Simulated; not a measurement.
# Mn2V2As2, PBE: a self-consistent calculation at fixed positions

Program: an electronic-structure code (development build), plane waves with its own PAW datasets. The cell is strained, with displaced atoms. It was generated, and needn't be a real material.

## Input

Lengths are in Å, energies in eV and positions fractional. Keys for the starting density, mixing and convergence are left out.

```yaml
crystal:
  lattice:
    - [3.777926, 0.002361, 0.000949]
    - [0.002361, 3.781301, -0.001227]
    - [0.001653, -0.002137, 6.586196]
  atoms:
    - { symbol: Mn, position: [0.98213, 0.485766, 0.340285] }
    - { symbol: Mn, position: [0.434501, 0.95138, 0.642674] }
    - { symbol: V, position: [0.012471, 0.99273, 0.979031] }
    - { symbol: V, position: [0.448939, 0.470174, 0.030403] }
    - { symbol: As, position: [0.081106, 0.473153, 0.727396] }
    - { symbol: As, position: [0.469091, 0.97957, 0.277343] }
kpoints:
  mp_grid: { grid: [5, 5, 3], shift: [0.0, 0.0, 0.5] }
magnetization:
  spin_polarized: false
scf:
  occupations: { method: fermi_dirac }
  lower_state_search: "off"
hamiltonian:
  pseudopotentials: { kind: paw }
  xc: pbe
basis:
  ecutwfc: 420
```

## Result

- Free energy: -23333.7830 eV per cell, -3888.9638 eV per atom (its zero depends on the PAW datasets)
- Energy extrapolated to zero smearing: -23333.6338 eV per cell
- Valence electrons: 86
- k-points at the start of the run: 38
- Spin: not polarised

Electrons near each atom are the smooth valence density's integral over a sphere (radii in Å: Mn 1.40, V 1.40, As 1.40). The spheres may overlap, only waves up to 11 Å⁻¹ are summed, and the values aren't ionic charges.

| Atom | Electrons |
|---|---|
| Mn 1 | 14.32 |
| Mn 2 | 14.52 |
| V 3 | 12.34 |
| V 4 | 12.44 |
| As 5 | 14.46 |
| As 6 | 14.38 |

Long-wave Fourier components of the smooth valence density, as its integral over the cell times exp(-iG·r), in electrons:

| h k l | d, Å | Re | Im |
|---|---|---|---|
| 0 0 1 | 6.586 | 2.84 | -1.48 |
| 0 1 0 | 3.781 | -0.28 | 0.67 |
| 1 0 0 | 3.778 | 0.14 | -15.1 |
| 0 0 2 | 3.293 | -10.5 | -1.21 |
| 0 1 -1 | 3.280 | -0.09 | -2.31 |
| 0 1 1 | 3.278 | -1.46 | -3.24 |
| 1 0 1 | 3.278 | 8.59 | 4.81 |
| 1 0 -1 | 3.276 | -5.77 | -5.47 |
| 1 1 0 | 2.674 | -20.0 | -4.69 |
| 1 -1 0 | 2.671 | -20.6 | 4.02 |
| 0 1 -2 | 2.484 | 0.42 | 5.92 |
| 1 0 2 | 2.483 | -6.47 | 19.0 |
| 0 1 2 | 2.483 | 4.48 | -7.64 |
| 1 0 -2 | 2.482 | 5.17 | -12.3 |

This state isn't known to be the ground state.
